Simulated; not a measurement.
# BiAgCs2Cl6, PBE: a self-consistent calculation at fixed positions

Program: an electronic-structure code (development build), plane waves with its own PAW datasets. The cell is a known structure type with other elements put in, at an estimated volume. It was generated, and needn't be a real material.

## Input

Lengths are in Å, energies in eV and positions fractional. Keys for the starting density, mixing and convergence are left out.

```yaml
crystal:
  lattice:
    - [0.0, 5.399352, 5.399352]
    - [5.399352, 0.0, 5.399352]
    - [5.399352, 5.399352, 0.0]
  atoms:
    - { symbol: Bi, position: [0.0, 0.0, 0.0] }
    - { symbol: Ag, position: [0.5, 0.5, 0.5] }
    - { symbol: Cs, position: [0.25, 0.25, 0.25] }
    - { symbol: Cs, position: [0.75, 0.75, 0.75] }
    - { symbol: Cl, position: [0.25055, 0.74945, 0.25055] }
    - { symbol: Cl, position: [0.25055, 0.74945, 0.74945] }
    - { symbol: Cl, position: [0.74945, 0.25055, 0.74945] }
    - { symbol: Cl, position: [0.74945, 0.25055, 0.25055] }
    - { symbol: Cl, position: [0.25055, 0.25055, 0.74945] }
    - { symbol: Cl, position: [0.74945, 0.74945, 0.25055] }
kpoints:
  mp_grid: { grid: [3, 3, 3], shift: [0.0, 0.0, 0.0] }
magnetization:
  spin_polarized: false
scf:
  occupations: { method: fermi_dirac, width: 0.1229 }
  lower_state_search: "off"
hamiltonian:
  pseudopotentials: { kind: paw }
  xc: pbe
basis:
  ecutwfc: 420
```

## Result

- Free energy: -37819.1438 eV per cell, -3781.9144 eV per atom (its zero depends on the PAW datasets)
- Energy extrapolated to zero smearing: -37819.1437 eV per cell
- Valence electrons: 94
- k-points at the start of the run: 4
- Spin: not polarised

Electrons near each atom are the smooth valence density's integral over a sphere (radii in Å: Bi 1.40, Ag 1.40, Cs 1.40, Cl 1.28). The spheres may overlap, only waves up to 11 Å⁻¹ are summed, and the values aren't ionic charges.

| Atom | Electrons |
|---|---|
| Bi 1 | 12.58 |
| Ag 2 | 17.89 |
| Cs 3 | 6.67 |
| Cs 4 | 6.67 |
| Cl 5 | 6.21 |
| Cl 6 | 6.21 |
| Cl 7 | 6.21 |
| Cl 8 | 6.21 |
| Cl 9 | 6.21 |
| Cl 10 | 6.21 |

Long-wave Fourier components of the smooth valence density, as its integral over the cell times exp(-iG·r), in electrons:

| h k l | d, Å | Re | Im |
|---|---|---|---|
| 0 0 1 | 6.235 | -4.78 | 0.00 |
| 0 1 0 | 6.235 | -4.78 | 0.00 |
| 1 0 0 | 6.235 | -4.78 | 0.00 |
| 1 1 1 | 6.235 | -4.78 | 0.00 |
| 0 1 1 | 5.399 | 27.4 | 0.00 |
| 1 0 1 | 5.399 | 27.4 | 0.00 |
| 1 1 0 | 5.399 | 27.4 | 0.00 |
| 0 1 -1 | 3.818 | 23.6 | 0.00 |
| 1 0 -1 | 3.818 | 23.6 | 0.00 |
| 1 1 2 | 3.818 | 23.6 | 0.00 |
| 1 2 1 | 3.818 | 23.6 | 0.00 |
| 1 -1 0 | 3.818 | 23.6 | 0.00 |
| 2 1 1 | 3.818 | 23.6 | 0.00 |
| 0 1 2 | 3.256 | -4.87 | 0.00 |

This state isn't known to be the ground state.
